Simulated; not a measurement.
# Cs2Cl6B, r2SCAN: a self-consistent calculation at fixed positions

Program: an electronic-structure code (development build), plane waves with its own PAW datasets. The cell is a known structure type with other elements put in, then strained and with its atoms displaced. It was generated, and needn't be a real material.

## Input

Lengths are in Å, energies in eV and positions fractional. Keys for the starting density, mixing and convergence are left out.

```yaml
crystal:
  lattice:
    - [0.078191, 4.966646, 4.977456]
    - [5.098608, -0.169488, 5.225135]
    - [5.109228, 5.224945, -0.180108]
  atoms:
    - { symbol: Cs, position: [0.263061, 0.257418, 0.229529] }
    - { symbol: Cs, position: [0.717375, 0.722262, 0.765862] }
    - { symbol: Cl, position: [0.702607, 0.256329, 0.305357] }
    - { symbol: Cl, position: [0.239783, 0.75427, 0.270494] }
    - { symbol: Cl, position: [0.216706, 0.763425, 0.749564] }
    - { symbol: Cl, position: [0.700565, 0.249469, 0.757206] }
    - { symbol: Cl, position: [0.263303, 0.257146, 0.756418] }
    - { symbol: Cl, position: [0.734459, 0.766477, 0.223816] }
    - { symbol: B, position: [0.986354, 0.034266, 0.982315] }
kpoints:
  mp_grid: { grid: [3, 3, 3], shift: [0.5, 0.5, 0.5] }
magnetization:
  spin_polarized: false
scf:
  occupations: { method: cold, width: 0.0997 }
  lower_state_search: "off"
hamiltonian:
  pseudopotentials: { kind: paw }
  xc: r2scan
basis:
  ecutwfc: 500
```

## Result

- Free energy: -18035.1959 eV per cell, -2003.9107 eV per atom (its zero depends on the PAW datasets)
- Energy extrapolated to zero smearing: -18035.2011 eV per cell
- Valence electrons: 63
- k-points at the start of the run: 14
- Spin: not polarised

Electrons near each atom are the smooth valence density's integral over a sphere (radii in Å: Cs 1.40, Cl 1.28, B 1.15). The spheres may overlap, only waves up to 11 Å⁻¹ are summed, and the values aren't ionic charges.

| Atom | Electrons |
|---|---|
| Cs 1 | 6.69 |
| Cs 2 | 6.68 |
| Cl 3 | 6.02 |
| Cl 4 | 6.02 |
| Cl 5 | 6.04 |
| Cl 6 | 6.05 |
| Cl 7 | 6.04 |
| Cl 8 | 6.03 |
| B 9 | 1.67 |

Long-wave Fourier components of the smooth valence density, as its integral over the cell times exp(-iG·r), in electrons:

| h k l | d, Å | Re | Im |
|---|---|---|---|
| 0 0 1 | 6.106 | 2.39 | 0.70 |
| 0 1 0 | 6.089 | 1.52 | -0.58 |
| 1 1 1 | 5.836 | -1.34 | 0.06 |
| 1 0 0 | 5.716 | -2.63 | -0.30 |
| 1 1 0 | 5.178 | 1.21 | 3.08 |
| 1 0 1 | 5.167 | 1.03 | 0.04 |
| 0 1 1 | 5.064 | 1.58 | 0.20 |
| 0 1 -1 | 3.818 | 0.77 | 1.45 |
| 1 1 2 | 3.650 | 1.01 | 3.18 |
| 1 2 1 | 3.646 | 0.34 | 3.00 |
| 1 0 -1 | 3.595 | 1.08 | -0.39 |
| 1 -1 0 | 3.584 | 1.20 | -3.28 |
| 2 1 1 | 3.515 | 0.67 | 1.59 |
| 1 2 0 | 3.195 | 5.39 | 0.37 |

This state isn't known to be the ground state.
